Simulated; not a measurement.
# Sr4Pd2N6, r2SCAN: a self-consistent calculation at fixed positions

Program: an electronic-structure code (development build), plane waves with its own PAW datasets. The cell is a known structure type with other elements put in, at an estimated volume. It was generated, and needn't be a real material.

## Input

Lengths are in Å, energies in eV and positions fractional. Keys for the starting density, mixing and convergence are left out.

```yaml
crystal:
  lattice:
    - [5.719403, 0.0, 0.0]
    - [2.569586, 5.371806, 0.0]
    - [2.492611, 1.000983, 6.094616]
  atoms:
    - { symbol: Sr, position: [0.34312, 0.05436, 0.80488] }
    - { symbol: Sr, position: [0.65688, 0.94564, 0.19512] }
    - { symbol: Sr, position: [0.08398, 0.68416, 0.67076] }
    - { symbol: Sr, position: [0.91602, 0.31584, 0.32924] }
    - { symbol: Pd, position: [0.35986, 0.55818, 0.18368] }
    - { symbol: Pd, position: [0.64014, 0.44182, 0.81632] }
    - { symbol: "N", position: [0.129, 0.8568, 0.2391] }
    - { symbol: "N", position: [0.871, 0.1432, 0.7609] }
    - { symbol: "N", position: [0.309, 0.4133, 0.9924] }
    - { symbol: "N", position: [0.691, 0.5867, 0.0076] }
    - { symbol: "N", position: [0.3997, 0.3369, 0.4122] }
    - { symbol: "N", position: [0.6003, 0.6631, 0.5878] }
kpoints:
  mp_grid: { grid: [4, 4, 3], shift: [0.0, 0.0, 0.5] }
magnetization:
  spin_polarized: false
scf:
  occupations: { method: fermi_dirac }
  lower_state_search: "off"
hamiltonian:
  pseudopotentials: { kind: paw }
  xc: r2scan
basis:
  ecutwfc: 500
```

## Result

- Free energy: -30497.7546 eV per cell, -2541.4795 eV per atom (its zero depends on the PAW datasets)
- Energy extrapolated to zero smearing: -30497.6910 eV per cell
- Valence electrons: 106
- k-points at the start of the run: 26
- Spin: not polarised

Electrons near each atom are the smooth valence density's integral over a sphere (radii in Å: Sr 1.40, Pd 1.40, N 1.02). The spheres may overlap, only waves up to 11 Å⁻¹ are summed, and the values aren't ionic charges.

| Atom | Electrons |
|---|---|
| Sr 1 | 8.12 |
| Sr 2 | 8.12 |
| Sr 3 | 8.13 |
| Sr 4 | 8.13 |
| Pd 5 | 19.13 |
| Pd 6 | 19.13 |
| N 7 | 4.98 |
| N 8 | 4.98 |
| N 9 | 5.02 |
| N 10 | 5.02 |
| N 11 | 5.04 |
| N 12 | 5.04 |

Long-wave Fourier components of the smooth valence density, as its integral over the cell times exp(-iG·r), in electrons:

| h k l | d, Å | Re | Im |
|---|---|---|---|
| 0 0 1 | 6.095 | 12.5 | 0.00 |
| 0 1 0 | 5.301 | -27.3 | 0.00 |
| 1 0 0 | 4.944 | -18.8 | 0.00 |
| 1 1 1 | 4.622 | 19.2 | 0.00 |
| 1 0 1 | 4.524 | -24.6 | 0.00 |
| 1 1 0 | 4.523 | 22.3 | 0.00 |
| 0 1 1 | 4.365 | -1.17 | 0.00 |
| 0 1 -1 | 3.713 | -12.7 | 0.00 |
| 1 0 -1 | 3.395 | 2.29 | 0.00 |
| 1 1 2 | 3.185 | -3.62 | 0.00 |
| 1 -1 0 | 3.099 | 8.74 | 0.00 |
| 1 1 -1 | 3.089 | -6.79 | 0.00 |
| 0 0 2 | 3.047 | -24.8 | 0.00 |
| 1 0 2 | 3.006 | -8.96 | 0.00 |

This state isn't known to be the ground state.
